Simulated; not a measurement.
# Sb4Pr2Al2, RPBE: a self-consistent calculation at fixed positions

Program: an electronic-structure code (development build), plane waves with its own PAW datasets. The cell is a known structure type with other elements put in, at an estimated volume. It was generated, and needn't be a real material.

## Input

Lengths are in Å, energies in eV and positions fractional. Keys for the starting density, mixing and convergence are left out.

```yaml
crystal:
  lattice:
    - [4.532395, 0.0, 0.0]
    - [0.0, 4.532395, 0.0]
    - [0.0, 0.0, 9.942126]
  atoms:
    - { symbol: Sb, position: [0.75, 0.25, 0.5] }
    - { symbol: Sb, position: [0.25, 0.75, 0.5] }
    - { symbol: Sb, position: [0.25, 0.25, 0.6564] }
    - { symbol: Sb, position: [0.75, 0.75, 0.3436] }
    - { symbol: Pr, position: [0.25, 0.25, 0.2622] }
    - { symbol: Pr, position: [0.75, 0.75, 0.7378] }
    - { symbol: Al, position: [0.75, 0.25, 0.0] }
    - { symbol: Al, position: [0.25, 0.75, 0.0] }
kpoints:
  mp_grid: { grid: [4, 4, 2], shift: [0.0, 0.0, 0.0] }
magnetization:
  spin_polarized: false
scf:
  occupations: { method: fermi_dirac }
  lower_state_search: "off"
hamiltonian:
  pseudopotentials: { kind: paw }
  xc: rpbe
basis:
  ecutwfc: 420
```

## Result

- Free energy: -40938.4078 eV per cell, -5117.3010 eV per atom (its zero depends on the PAW datasets)
- Energy extrapolated to zero smearing: -40937.9487 eV per cell
- Valence electrons: 92
- k-points at the start of the run: 12
- Spin: not polarised

Electrons near each atom are the smooth valence density's integral over a sphere (radii in Å: Sb 1.40, Pr 1.40, Al 1.40). The spheres may overlap, only waves up to 11 Å⁻¹ are summed, and the values aren't ionic charges.

| Atom | Electrons |
|---|---|
| Sb 1 | 13.46 |
| Sb 2 | 13.46 |
| Sb 3 | 13.33 |
| Sb 4 | 13.33 |
| Pr 5 | 10.48 |
| Pr 6 | 10.48 |
| Al 7 | 1.69 |
| Al 8 | 1.69 |

Long-wave Fourier components of the smooth valence density, as its integral over the cell times exp(-iG·r), in electrons:

| h k l | d, Å | Re | Im |
|---|---|---|---|
| 0 0 1 | 9.942 | -40.5 | 0.00 |
| 0 0 2 | 4.971 | -0.11 | 0.00 |
| 0 1 1 | 4.124 | 2.38 | 0.00 |
| 0 1 -1 | 4.124 | -2.38 | 0.00 |
| 1 0 1 | 4.124 | 2.38 | 0.00 |
| 1 0 -1 | 4.124 | -2.38 | 0.00 |
| 0 1 2 | 3.349 | -15.6 | 0.00 |
| 0 1 -2 | 3.349 | 15.6 | 0.00 |
| 1 0 2 | 3.349 | -15.6 | 0.00 |
| 1 0 -2 | 3.349 | 15.6 | 0.00 |
| 0 0 3 | 3.314 | 3.94 | 0.00 |
| 1 1 0 | 3.205 | -11.0 | 0.00 |
| 1 -1 0 | 3.205 | 11.0 | 0.00 |
| 1 1 1 | 3.050 | -6.15 | 0.00 |

This state isn't known to be the ground state.
